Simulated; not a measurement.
# Sr2Ag2As2, r2SCAN: a self-consistent calculation at fixed positions

Program: an electronic-structure code (development build), plane waves with its own PAW datasets. The cell is strained, with displaced atoms. It was generated, and needn't be a real material.

## Input

Lengths are in Å, energies in eV and positions fractional. Keys for the starting density, mixing and convergence are left out.

```yaml
crystal:
  lattice:
    - [4.578846, -0.052501, -0.04933]
    - [-2.334891, 3.969641, 0.078569]
    - [-0.090307, 0.113945, 8.248846]
  atoms:
    - { symbol: Sr, position: [0.001699, 0.002612, 0.999] }
    - { symbol: Sr, position: [0.995681, 0.996293, 0.490754] }
    - { symbol: Ag, position: [0.327335, 0.669833, 0.749563] }
    - { symbol: Ag, position: [0.652568, 0.319757, 0.24486] }
    - { symbol: As, position: [0.305803, 0.658451, 0.255178] }
    - { symbol: As, position: [0.65594, 0.335243, 0.755316] }
kpoints:
  mp_grid: { grid: [5, 5, 3], shift: [0.0, 0.5, 0.0] }
magnetization:
  spin_polarized: false
scf:
  occupations: { method: fermi_dirac }
  lower_state_search: "off"
hamiltonian:
  pseudopotentials: { kind: paw }
  xc: r2scan
basis:
  ecutwfc: 500
```

## Result

- Free energy: -32052.7595 eV per cell, -5342.1266 eV per atom (its zero depends on the PAW datasets)
- Energy extrapolated to zero smearing: -32052.7591 eV per cell
- Valence electrons: 88
- k-points at the start of the run: 38
- Spin: not polarised

Electrons near each atom are the smooth valence density's integral over a sphere (radii in Å: Sr 1.40, Ag 1.40, As 1.40). The spheres may overlap, only waves up to 11 Å⁻¹ are summed, and the values aren't ionic charges.

| Atom | Electrons |
|---|---|
| Sr 1 | 8.01 |
| Sr 2 | 8.01 |
| Ag 3 | 18.16 |
| Ag 4 | 18.18 |
| As 5 | 14.17 |
| As 6 | 14.14 |

Long-wave Fourier components of the smooth valence density, as the integral over the cell of the density times exp(-iG·r), in electrons:

| h k l | d, Å | Re | Im |
|---|---|---|---|
| 0 0 1 | 8.245 | 0.56 | -0.43 |
| 0 0 2 | 4.123 | -41.7 | 1.34 |
| 1 -1 0 | 3.998 | -15.7 | -1.66 |
| 0 1 0 | 3.942 | -13.9 | -0.64 |
| 1 0 0 | 3.920 | -14.1 | -2.18 |
| 1 -1 -1 | 3.644 | 4.79 | -1.98 |
| 0 1 1 | 3.594 | -6.18 | -2.05 |
| 1 -1 1 | 3.552 | -5.02 | -0.15 |
| 1 0 -1 | 3.547 | -4.42 | 2.03 |
| 1 0 1 | 3.534 | 3.79 | -0.31 |
| 0 1 -1 | 3.519 | 5.83 | -0.57 |
| 1 -1 -2 | 2.917 | 32.6 | 1.10 |
| 0 1 2 | 2.888 | 29.6 | 0.82 |
| 1 0 -2 | 2.848 | 29.4 | 1.51 |

This state isn't known to be the ground state.
